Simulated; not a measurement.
# Al8C2Hg4, PBE: a self-consistent calculation at fixed positions

Program: an electronic-structure code (development build), plane waves with its own PAW datasets. The cell is a crystal's, with a point defect. It was generated, and needn't be a real material.

## Input

Lengths are in Å, energies in eV and positions fractional. Keys for the starting density, mixing and convergence are left out.

```yaml
crystal:
  lattice:
    - [3.561543, 0.031678, 0.09394]
    - [-1.753338, 3.256962, -0.03717]
    - [0.518844, -2.117161, 20.96782]
  atoms:
    - { symbol: Al, position: [0.67032, 0.377356, 0.057487] }
    - { symbol: Al, position: [0.225184, 0.457313, 0.678604] }
    - { symbol: C, position: [0.183858, 0.376066, 0.568936] }
    - { symbol: Al, position: [0.926265, 0.869836, 0.809759] }
    - { symbol: Al, position: [0.063505, 0.124501, 0.189249] }
    - { symbol: Hg, position: [0.721579, 0.442989, 0.163497] }
    - { symbol: Al, position: [0.838226, 0.696531, 0.556584] }
    - { symbol: C, position: [0.807963, 0.603071, 0.433049] }
    - { symbol: Al, position: [0.318719, 0.629557, 0.947438] }
    - { symbol: Hg, position: [0.288519, 0.560999, 0.836777] }
    - { symbol: Al, position: [0.148613, 0.302675, 0.447132] }
    - { symbol: Hg, position: [0.091061, 0.2122, 0.298608] }
    - { symbol: Hg, position: [0.89356, 0.792798, 0.700984] }
    - { symbol: Al, position: [0.775687, 0.559195, 0.325386] }
kpoints:
  mp_grid: { grid: [6, 6, 1], shift: [0.5, 0.0, 0.0] }
magnetization:
  spin_polarized: false
scf:
  occupations: { method: fermi_dirac }
  lower_state_search: "off"
hamiltonian:
  pseudopotentials: { kind: paw }
  xc: pbe
basis:
  ecutwfc: 420
```

## Result

- Free energy: -60035.6587 eV per cell, -4288.2613 eV per atom (its zero depends on the PAW datasets)
- Energy extrapolated to zero smearing: -60035.5806 eV per cell
- Valence electrons: 112
- k-points at the start of the run: 18
- Spin: not polarised

Electrons near each atom are the smooth valence density's integral over a sphere (radii in Å: Al 1.40, C 1.06, Hg 1.40). The spheres may overlap, only waves up to 11 Å⁻¹ are summed, and the values aren't ionic charges.

| Atom | Electrons |
|---|---|
| Al 1 | 2.07 |
| Al 2 | 3.50 |
| C 3 | 3.64 |
| Al 4 | 3.63 |
| Al 5 | 3.61 |
| Hg 6 | 19.40 |
| Al 7 | 2.21 |
| C 8 | 3.65 |
| Al 9 | 1.94 |
| Hg 10 | 19.35 |
| Al 11 | 2.22 |
| Hg 12 | 19.35 |
| Hg 13 | 19.40 |
| Al 14 | 3.37 |

Long-wave Fourier components of the smooth valence density, as its integral over the cell times exp(-iG·r), in electrons:

| h k l | d, Å | Re | Im |
|---|---|---|---|
| 0 0 1 | 20.953 | 0.87 | 0.03 |
| 0 0 2 | 10.476 | -42.8 | -0.28 |
| 0 0 3 | 6.984 | -9.17 | 0.01 |
| 0 0 4 | 5.238 | -8.24 | 0.13 |
| 0 0 5 | 4.191 | -14.2 | -0.20 |
| 0 0 6 | 3.492 | 31.4 | 0.13 |
| 0 1 -1 | 3.267 | 21.9 | -0.13 |
| 0 1 0 | 3.257 | -23.8 | 0.04 |
| 0 1 -2 | 3.200 | -0.27 | 0.08 |
| 0 1 1 | 3.171 | -42.3 | 0.92 |
| 1 0 0 | 3.152 | 18.9 | 1.30 |
| 1 0 -1 | 3.118 | -21.3 | 0.99 |
| 1 0 1 | 3.116 | -1.70 | -1.69 |
| 1 -1 1 | 3.102 | -18.6 | 1.23 |

This state isn't known to be the ground state.
